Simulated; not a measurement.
# Nb6Tl2, r2SCAN: a self-consistent calculation at fixed positions

Program: an electronic-structure code (development build), plane waves with its own PAW datasets. The cell matches entry 1521727 of the Crystallography Open Database, at 1.045 times its volume per atom.

## Input

Lengths are in Å, energies in eV and positions fractional. Keys for the starting density, mixing and convergence are left out.

```yaml
crystal:
  lattice:
    - [5.374581, 0.0, 0.0]
    - [0.0, 5.374581, 0.0]
    - [0.0, 0.0, 5.374581]
  atoms:
    - { symbol: Nb, position: [0.25, 0.0, 0.5] }
    - { symbol: Nb, position: [0.5, 0.75, 0.0] }
    - { symbol: Nb, position: [0.75, 0.0, 0.5] }
    - { symbol: Nb, position: [0.5, 0.25, 0.0] }
    - { symbol: Nb, position: [0.0, 0.5, 0.75] }
    - { symbol: Nb, position: [0.0, 0.5, 0.25] }
    - { symbol: Tl, position: [0.0, 0.0, 0.0] }
    - { symbol: Tl, position: [0.5, 0.5, 0.5] }
kpoints:
  mp_grid: { grid: [4, 4, 4], shift: [0.5, 0.5, 0.5] }
magnetization:
  spin_polarized: false
scf:
  occupations: { method: fermi_dirac }
  lower_state_search: "off"
hamiltonian:
  pseudopotentials: { kind: paw }
  xc: r2scan
basis:
  ecutwfc: 500
```

## Result

- Free energy: -50298.0025 eV per cell, -6287.2503 eV per atom (its zero depends on the PAW datasets)
- Energy extrapolated to zero smearing: -50297.8201 eV per cell
- Valence electrons: 104
- k-points at the start of the run: 4
- Spin: not polarised

Electrons near each atom are the smooth valence density's integral over a sphere (radii in Å: Nb 1.40, Tl 1.40). The spheres may overlap, only waves up to 11 Å⁻¹ are summed, and the values aren't ionic charges.

| Atom | Electrons |
|---|---|
| Nb 1 | 11.32 |
| Nb 2 | 11.32 |
| Nb 3 | 11.32 |
| Nb 4 | 11.32 |
| Nb 5 | 11.32 |
| Nb 6 | 11.32 |
| Tl 7 | 11.65 |
| Tl 8 | 11.65 |

Long-wave Fourier components of the smooth valence density, as its integral over the cell times exp(-iG·r), in electrons:

| h k l | d, Å | Re | Im |
|---|---|---|---|
| 0 1 1 | 3.800 | 0.20 | 0.00 |
| 0 1 -1 | 3.800 | 0.20 | 0.00 |
| 1 0 1 | 3.800 | 0.20 | 0.00 |
| 1 0 -1 | 3.800 | 0.20 | 0.00 |
| 1 1 0 | 3.800 | 0.20 | 0.00 |
| 1 -1 0 | 3.800 | 0.20 | 0.00 |
| 0 0 2 | 2.687 | 24.1 | 0.00 |
| 0 2 0 | 2.687 | 24.1 | 0.00 |
| 2 0 0 | 2.687 | 24.1 | 0.00 |
| 0 1 2 | 2.404 | 20.0 | 0.00 |
| 0 1 -2 | 2.404 | 20.0 | 0.00 |
| 0 2 1 | 2.404 | -20.0 | 0.00 |
| 0 2 -1 | 2.404 | -20.0 | 0.00 |
| 1 0 2 | 2.404 | -20.0 | 0.00 |

This state isn't known to be the ground state.
